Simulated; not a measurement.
# LiBC10N4Ta2Ag2, PBE: a self-consistent calculation at fixed positions

Program: an electronic-structure code (development build), plane waves with its own PAW datasets. The cell is a stack of two films. It was generated, and needn't be a real material.

## Input

Lengths are in Å, energies in eV and positions fractional. Keys for the starting density, mixing and convergence are left out.

```yaml
crystal:
  lattice:
    - [5.502221, 0.045689, 0.064743]
    - [0.045493, 5.441695, -0.01131]
    - [0.11761, -0.020634, 9.959153]
  atoms:
    - { symbol: Li, position: [0.343938, 0.524813, 0.31996] }
    - { symbol: B, position: [0.84634, 0.021499, 0.04606] }
    - { symbol: C, position: [0.01019, 0.193314, 0.503254] }
    - { symbol: C, position: [0.008432, 0.857774, 0.138015] }
    - { symbol: C, position: [0.676426, 0.19607, 0.138315] }
    - { symbol: C, position: [0.676059, 0.856156, 0.502673] }
    - { symbol: "N", position: [0.129113, 0.30975, 0.436762] }
    - { symbol: "N", position: [0.135348, 0.738984, 0.20346] }
    - { symbol: "N", position: [0.557824, 0.316148, 0.203965] }
    - { symbol: "N", position: [0.555858, 0.736337, 0.435078] }
    - { symbol: Ta, position: [0.210935, 0.976676, 0.884064] }
    - { symbol: Ta, position: [0.709038, 0.478579, 0.882626] }
    - { symbol: C, position: [0.202024, 0.034137, 0.693209] }
    - { symbol: C, position: [0.941665, 0.191451, 0.903061] }
    - { symbol: C, position: [0.994589, 0.708238, 0.861401] }
    - { symbol: C, position: [0.489296, 0.750767, 0.861372] }
    - { symbol: C, position: [0.701486, 0.424943, 0.69434] }
    - { symbol: C, position: [0.437448, 0.260182, 0.905579] }
    - { symbol: Ag, position: [0.201388, 0.477574, 0.687315] }
    - { symbol: Ag, position: [0.703924, 0.97608, 0.688652] }
kpoints:
  mp_grid: { grid: [3, 4, 2], shift: [0.5, 0.5, 0.0] }
magnetization:
  spin_polarized: false
scf:
  occupations: { method: fermi_dirac }
  lower_state_search: "off"
hamiltonian:
  pseudopotentials: { kind: paw }
  xc: pbe
basis:
  ecutwfc: 420
```

## Result

- Free energy: -39422.6081 eV per cell, -1971.1304 eV per atom (its zero depends on the PAW datasets)
- Energy extrapolated to zero smearing: -39422.4805 eV per cell
- Valence electrons: 130
- k-points at the start of the run: 12
- Spin: not polarised

Electrons near each atom are the smooth valence density's integral over a sphere (radii in Å: Li 1.40, B 1.15, C 1.06, N 1.02, Ta 1.40, Ag 1.40). The spheres may overlap, only waves up to 11 Å⁻¹ are summed, and the values aren't ionic charges.

| Atom | Electrons |
|---|---|
| Li 1 | 3.40 |
| B 2 | 3.29 |
| C 3 | 4.59 |
| C 4 | 4.79 |
| C 5 | 4.93 |
| C 6 | 4.66 |
| N 7 | 5.40 |
| N 8 | 5.28 |
| N 9 | 5.40 |
| N 10 | 5.30 |
| Ta 11 | 12.64 |
| Ta 12 | 12.52 |
| C 13 | 3.45 |
| C 14 | 3.98 |
| C 15 | 3.77 |
| C 16 | 3.82 |
| C 17 | 3.51 |
| C 18 | 3.71 |
| Ag 19 | 17.83 |
| Ag 20 | 18.13 |

Long-wave Fourier components of the smooth valence density, as its integral over the cell times exp(-iG·r), in electrons:

| h k l | d, Å | Re | Im |
|---|---|---|---|
| 0 0 1 | 9.957 | 5.15 | 45.0 |
| 1 0 0 | 5.500 | 1.32 | 1.83 |
| 0 1 0 | 5.441 | 2.42 | -2.20 |
| 0 0 2 | 4.979 | -20.1 | 1.30 |
| 1 0 1 | 4.864 | -0.03 | 3.69 |
| 0 1 -1 | 4.784 | 2.50 | -2.85 |
| 1 0 -1 | 4.767 | 3.33 | 1.01 |
| 0 1 1 | 4.766 | 4.17 | 1.38 |
| 1 1 0 | 3.901 | 1.88 | 11.5 |
| 1 -1 0 | 3.836 | 2.08 | 14.1 |
| 1 0 2 | 3.735 | 7.71 | 0.68 |
| 0 1 -2 | 3.681 | 8.01 | 2.97 |
| 0 1 2 | 3.665 | 3.06 | -7.85 |
| 1 1 1 | 3.649 | 17.7 | -20.0 |

This state isn't known to be the ground state.
